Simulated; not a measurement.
# Cu4Pb2F4, PBE: a self-consistent calculation at fixed positions

Program: an electronic-structure code (development build), plane waves with its own PAW datasets. The cell is a known structure type with other elements put in, then strained and with its atoms displaced. It was generated, and needn't be a real material.

## Input

Lengths are in Å, energies in eV and positions fractional. Keys for the starting density, mixing and convergence are left out.

```yaml
crystal:
  lattice:
    - [4.192043, 4.229647, -0.002293]
    - [4.192029, -4.229634, -0.007443]
    - [4.158173, -0.002744, -4.51132]
  atoms:
    - { symbol: Cu, position: [0.990016, 0.000582, 0.001739] }
    - { symbol: Cu, position: [0.976481, 0.032743, 0.502806] }
    - { symbol: Pb, position: [0.358324, 0.633047, 0.762563] }
    - { symbol: Pb, position: [0.619643, 0.374337, 0.259262] }
    - { symbol: F, position: [0.371286, 0.000879, 0.764584] }
    - { symbol: F, position: [0.99438, 0.628564, 0.726072] }
    - { symbol: F, position: [0.642327, 0.013073, 0.224023] }
    - { symbol: F, position: [0.975763, 0.349242, 0.289106] }
    - { symbol: Cu, position: [0.492368, 0.016669, 0.02018] }
    - { symbol: Cu, position: [0.957519, 0.481705, 0.531932] }
kpoints:
  mp_grid: { grid: [4, 4, 4], shift: [0.0, 0.0, 0.0] }
magnetization:
  spin_polarized: false
scf:
  occupations: { method: gaussian, width: 0.0145 }
  lower_state_search: "off"
hamiltonian:
  pseudopotentials: { kind: paw }
  xc: pbe
basis:
  ecutwfc: 420
```

## Result

- Free energy: -53539.3088 eV per cell, -5353.9309 eV per atom (its zero depends on the PAW datasets)
- Energy extrapolated to zero smearing: -53539.3084 eV per cell
- Valence electrons: 132
- k-points at the start of the run: 36
- Spin: not polarised

Electrons near each atom are the smooth valence density's integral over a sphere (radii in Å: Cu 1.40, Pb 1.40, F 0.96). The spheres may overlap, only waves up to 11 Å⁻¹ are summed, and the values aren't ionic charges.

| Atom | Electrons |
|---|---|
| Cu 1 | 18.54 |
| Cu 2 | 18.99 |
| Pb 3 | 11.97 |
| Pb 4 | 11.97 |
| F 5 | 6.74 |
| F 6 | 6.74 |
| F 7 | 6.78 |
| F 8 | 6.85 |
| Cu 9 | 18.61 |
| Cu 10 | 18.68 |

Long-wave Fourier components of the smooth valence density, as its integral over the cell times exp(-iG·r), in electrons:

| h k l | d, Å | Re | Im |
|---|---|---|---|
| 1 0 0 | 4.981 | 22.9 | 7.77 |
| 0 1 0 | 4.977 | 23.5 | -8.03 |
| 0 1 1 | 4.960 | 11.6 | -0.60 |
| 1 0 1 | 4.956 | -11.8 | -1.22 |
| 0 0 1 | 4.506 | -0.43 | 1.56 |
| 1 -1 0 | 4.230 | -18.5 | 1.39 |
| 1 1 1 | 4.192 | 0.35 | 6.61 |
| 1 -1 -1 | 3.086 | 0.65 | -0.83 |
| 1 -1 1 | 3.082 | 1.60 | -5.53 |
| 1 1 0 | 3.079 | 3.13 | -4.36 |
| 1 1 2 | 3.060 | 3.46 | 5.82 |
| 0 2 1 | 2.977 | 26.4 | -0.15 |
| 2 0 1 | 2.977 | -25.0 | -8.10 |
| 1 0 -1 | 2.688 | -46.3 | -10.9 |

This state isn't known to be the ground state.
